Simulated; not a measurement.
# BaYRu2O5, a composed functional: a self-consistent calculation at fixed positions

Program: an electronic-structure code (development build), plane waves with its own PAW datasets. The cell is a known structure type with other elements put in, at an estimated volume. It was generated, and needn't be a real material.

## Input

Lengths are in Å, energies in eV and positions fractional. Keys for the starting density, mixing and convergence are left out.

```yaml
crystal:
  lattice:
    - [3.904737, 0.0, 0.0]
    - [0.0, 3.904737, 0.0]
    - [0.0, 0.0, 7.526476]
  atoms:
    - { symbol: Ba, position: [0.0, 0.0, 0.0] }
    - { symbol: "Y", position: [0.0, 0.0, 0.5] }
    - { symbol: Ru, position: [0.5, 0.5, 0.2593] }
    - { symbol: Ru, position: [0.5, 0.5, 0.7407] }
    - { symbol: O, position: [0.5, 0.5, 0.0] }
    - { symbol: O, position: [0.0, 0.5, 0.3122] }
    - { symbol: O, position: [0.5, 0.0, 0.3122] }
    - { symbol: O, position: [0.0, 0.5, 0.6878] }
    - { symbol: O, position: [0.5, 0.0, 0.6878] }
kpoints:
  mp_grid: { grid: [3, 3, 2], shift: [0, 0, 0] }
magnetization:
  spin_polarized: false
scf:
  occupations: { method: gaussian, width: 0.0194 }
hamiltonian:
  pseudopotentials: { kind: paw }
  xc: { exchange: pbe, correlation: pbe, exx: { coeff: 0.397 } }
basis:
  ecutwfc: 420
```

## Result

The hybrid ran on the mesh above. Its free energy and density were then corrected to a 5×5×3 mesh, by adding the change that a PBE run showed between the two meshes.

- Free energy: -24408.5088 eV per cell, -2712.0565 eV per atom (its zero depends on the PAW datasets)
- Valence electrons: 83
- k-points at the start of the run: 6
- Spin: not polarised

Electrons near each atom are the smooth valence density's integral over a sphere (radii in Å: Ba 1.40, Y 1.40, Ru 1.40, O 0.95). The spheres may overlap, only waves up to 11 Å⁻¹ are summed, and the values aren't ionic charges.

| Atom | Electrons |
|---|---|
| Ba 1 | 7.37 |
| Y 2 | 8.82 |
| Ru 3 | 15.78 |
| Ru 4 | 15.78 |
| O 5 | 5.79 |
| O 6 | 5.81 |
| O 7 | 5.81 |
| O 8 | 5.81 |
| O 9 | 5.81 |

Long-wave Fourier components of the smooth valence density, as its integral over the cell times exp(-iG·r), in electrons:

| h k l | d, Å | Re | Im |
|---|---|---|---|
| 0 0 1 | 7.527 | -5.98 | 0.00 |
| 0 1 0 | 3.905 | -16.5 | 0.00 |
| 1 0 0 | 3.905 | -16.5 | 0.00 |
| 0 0 2 | 3.763 | -20.7 | 0.00 |
| 0 1 1 | 3.466 | -5.46 | 0.00 |
| 0 1 -1 | 3.466 | -5.46 | 0.00 |
| 1 0 1 | 3.466 | -5.46 | 0.00 |
| 1 0 -1 | 3.466 | -5.46 | 0.00 |
| 1 1 0 | 2.761 | 12.4 | 0.00 |
| 1 -1 0 | 2.761 | 12.4 | 0.00 |
| 0 1 2 | 2.710 | 20.6 | 0.00 |
| 0 1 -2 | 2.710 | 20.6 | 0.00 |
| 1 0 2 | 2.710 | 20.6 | 0.00 |
| 1 0 -2 | 2.710 | 20.6 | 0.00 |

This state isn't known to be the ground state.
